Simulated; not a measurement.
# HoPt3, PBE: a self-consistent calculation at fixed positions

Program: an electronic-structure code (development build), plane waves with its own PAW datasets. The cell is disordered. It was generated, and needn't be a real material.

## Input

Lengths are in Å, energies in eV and positions fractional. Keys for the starting density, mixing and convergence are left out.

```yaml
crystal:
  lattice:
    - [4.152257, -0.162575, 0.657253]
    - [0.664885, 4.243856, 0.52311]
    - [0.009603, 0.080538, 4.252385]
  atoms:
    - { symbol: Ho, position: [0.910518, 0.563743, 0.523858] }
    - { symbol: Pt, position: [0.434356, 0.086442, 0.56099] }
    - { symbol: Pt, position: [0.480843, 0.507669, 0.093346] }
    - { symbol: Pt, position: [0.806813, 0.999572, 0.978073] }
kpoints:
  mp_grid: { grid: [4, 4, 4], shift: [0.5, 0.5, 0.0] }
magnetization:
  spin_polarized: false
scf:
  occupations: { method: fermi_dirac }
  lower_state_search: "off"
hamiltonian:
  pseudopotentials: { kind: paw }
  xc: pbe
basis:
  ecutwfc: 420
```

## Result

- Free energy: -48887.1797 eV per cell, -12221.7949 eV per atom (its zero depends on the PAW datasets)
- Energy extrapolated to zero smearing: -48886.8060 eV per cell
- Valence electrons: 75
- k-points at the start of the run: 32
- Spin: not polarised

Electrons near each atom are the smooth valence density's integral over a sphere (radii in Å: Ho 1.40, Pt 1.40). The spheres may overlap, only waves up to 11 Å⁻¹ are summed, and the values aren't ionic charges.

| Atom | Electrons |
|---|---|
| Ho 1 | 19.19 |
| Pt 2 | 17.10 |
| Pt 3 | 17.17 |
| Pt 4 | 17.17 |

Long-wave Fourier components of the smooth valence density, as its integral over the cell times exp(-iG·r), in electrons:

| h k l | d, Å | Re | Im |
|---|---|---|---|
| 0 1 0 | 4.257 | -3.27 | -0.04 |
| 0 0 1 | 4.169 | -3.84 | 1.84 |
| 1 0 0 | 4.128 | -7.53 | 14.3 |
| 0 1 1 | 3.178 | 7.28 | 10.1 |
| 1 0 1 | 3.166 | -9.17 | 10.9 |
| 1 1 0 | 3.147 | -9.84 | 10.6 |
| 0 1 -1 | 2.813 | 3.79 | -8.19 |
| 1 -1 0 | 2.809 | 0.41 | -7.72 |
| 1 1 1 | 2.791 | 32.6 | 0.07 |
| 1 0 -1 | 2.745 | -5.46 | 1.02 |
| 1 -1 1 | 2.347 | 23.8 | 17.1 |
| 1 -1 -1 | 2.312 | 16.3 | 30.1 |
| 1 1 -1 | 2.302 | 28.2 | 17.2 |
| 0 2 0 | 2.129 | 24.4 | -14.1 |

This state isn't known to be the ground state.
